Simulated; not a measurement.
# Tl2Sm2, PBE +U: a self-consistent calculation at fixed positions

Program: an electronic-structure code (development build), plane waves with its own PAW datasets. The cell matches entry 1527289 of the Crystallography Open Database, at 0.961 times its volume per atom.

## Input

Lengths are in Å, energies in eV and positions fractional. Keys for the starting density, mixing and convergence are left out.

```yaml
crystal:
  lattice:
    - [3.77907303, 3.77907303, 0.0]
    - [0.0, 3.77907303, 3.77907303]
    - [3.77907303, 0.0, 3.77907303]
  atoms:
    - { symbol: Tl, position: [0.25, 0.25, 0.25] }
    - { symbol: Tl, position: [0.75, 0.75, 0.75] }
    - { symbol: Sm, position: [0.0, 0.0, 0.0], spin: 5.0 }
    - { symbol: Sm, position: [0.5, 0.5, 0.5], spin: 5.0 }
kpoints:
  mp_grid: { grid: [4, 4, 4], shift: [0.0, 0.0, 0.0] }
magnetization:
  spin_polarized: true
scf:
  occupations: { method: gaussian, width: 0.013 }
hamiltonian:
  pseudopotentials: { kind: paw }
  xc: pbe
  hubbard:
    projectors: all-electron-ortho-atomic
    sites: [{ species: Sm, l: f, u_eff: 6.29 }]
basis:
  ecutwfc: 420
```

## Result

- Free energy: -39377.3124 eV per cell, -9844.3281 eV per atom (its zero depends on the PAW datasets)
- Energy extrapolated to zero smearing: -39377.3124 eV per cell
- Valence electrons: 58
- k-points at the start of the run: 36 (the crystal's symmetry wasn't imposed)
- Spin: collinear
- Total spin moment of the cell: about 12.1 μB

Electrons near each atom are the smooth valence density's integral over a sphere (radii in Å: Tl 1.40, Sm 1.40). The spheres may overlap, only waves up to 11 Å⁻¹ are summed, and the values aren't ionic charges. The spin moments are the program's own, from other spheres that don't overlap.

| Atom | Electrons | Spin moment, μB |
|---|---|---|
| Tl 1 | 11.44 | -0.02 |
| Tl 2 | 11.44 | -0.02 |
| Sm 3 | 13.89 | 5.90 |
| Sm 4 | 13.89 | 5.90 |

Long-wave Fourier components of the smooth valence density, as its integral over the cell times exp(-iG·r), in electrons:

| h k l | d, Å | Re | Im |
|---|---|---|---|
| 1 1 0 | 3.779 | 4.10 | 0.00 |
| 0 1 1 | 3.779 | 4.10 | 0.00 |
| 1 0 1 | 3.779 | 4.10 | 0.00 |
| 0 1 -1 | 2.672 | 27.7 | 0.00 |
| 1 0 -1 | 2.672 | 27.7 | 0.00 |
| 1 1 2 | 2.672 | 27.7 | 0.00 |
| 1 2 1 | 2.672 | 27.7 | 0.00 |
| 1 -1 0 | 2.672 | 27.7 | 0.00 |
| 2 1 1 | 2.672 | 27.7 | 0.00 |
| 0 0 2 | 2.182 | 3.57 | 0.00 |
| 0 2 0 | 2.182 | 3.57 | 0.00 |
| 2 0 0 | 2.182 | 3.57 | 0.00 |
| 2 2 2 | 2.182 | 3.57 | 0.00 |
| 2 2 0 | 1.889 | 16.2 | 0.00 |

This state isn't known to be the ground state. An open f shell has many self-consistent states, and a run often ends in a higher one.
